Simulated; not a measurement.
# NbSe2Na, PBEsol: a self-consistent calculation at fixed positions

Program: an electronic-structure code (development build), plane waves with its own PAW datasets. The cell is a known structure type with other elements put in, then strained and with its atoms displaced. It was generated, and needn't be a real material.

## Input

Lengths are in Å, energies in eV and positions fractional. Keys for the starting density, mixing and convergence are left out.

```yaml
crystal:
  lattice:
    - [1.917855, 3.323335, -0.009269]
    - [-1.915046, 3.321713, -0.020216]
    - [0.017562, -2.243777, 6.376325]
  atoms:
    - { symbol: Nb, position: [0.984721, 0.008437, 0.00411] }
    - { symbol: Se, position: [0.252628, 0.245187, 0.771255] }
    - { symbol: Se, position: [0.700896, 0.802274, 0.22981] }
    - { symbol: Na, position: [0.533003, 0.513969, 0.498403] }
kpoints:
  mp_grid: { grid: [6, 6, 3], shift: [0.5, 0.0, 0.0] }
magnetization:
  spin_polarized: false
scf:
  occupations: { method: fermi_dirac }
  lower_state_search: "off"
hamiltonian:
  pseudopotentials: { kind: paw }
  xc: pbesol
basis:
  ecutwfc: 420
```

## Result

- Free energy: -16822.8391 eV per cell, -4205.7098 eV per atom (its zero depends on the PAW datasets)
- Energy extrapolated to zero smearing: -16822.8039 eV per cell
- Valence electrons: 54
- k-points at the start of the run: 54
- Spin: not polarised

Electrons near each atom are the smooth valence density's integral over a sphere (radii in Å: Nb 1.40, Se 1.40, Na 1.40). The spheres may overlap, only waves up to 11 Å⁻¹ are summed, and the values aren't ionic charges.

| Atom | Electrons |
|---|---|
| Nb 1 | 11.29 |
| Se 2 | 15.20 |
| Se 3 | 15.24 |
| Na 4 | 8.44 |

Long-wave Fourier components of the smooth valence density, as its integral over the cell times exp(-iG·r), in electrons:

| h k l | d, Å | Re | Im |
|---|---|---|---|
| 0 0 1 | 6.366 | 6.55 | -0.37 |
| 1 1 -1 | 3.278 | -2.53 | 2.59 |
| 1 0 0 | 3.273 | -3.03 | 1.59 |
| 0 1 0 | 3.265 | 4.61 | -0.39 |
| 0 0 2 | 3.183 | -8.00 | -0.09 |
| 0 1 -1 | 3.144 | -7.36 | 2.27 |
| 1 0 -1 | 3.136 | -8.55 | -3.96 |
| 1 1 0 | 3.129 | -8.89 | -1.60 |
| 1 1 -2 | 2.739 | 31.7 | -1.33 |
| 1 0 1 | 2.727 | 31.5 | 1.94 |
| 0 1 1 | 2.713 | 32.3 | -4.03 |
| 0 1 -2 | 2.517 | -8.78 | 1.83 |
| 1 0 -2 | 2.506 | -2.47 | 1.89 |
| 1 1 1 | 2.496 | -2.65 | 1.84 |

This state isn't known to be the ground state.
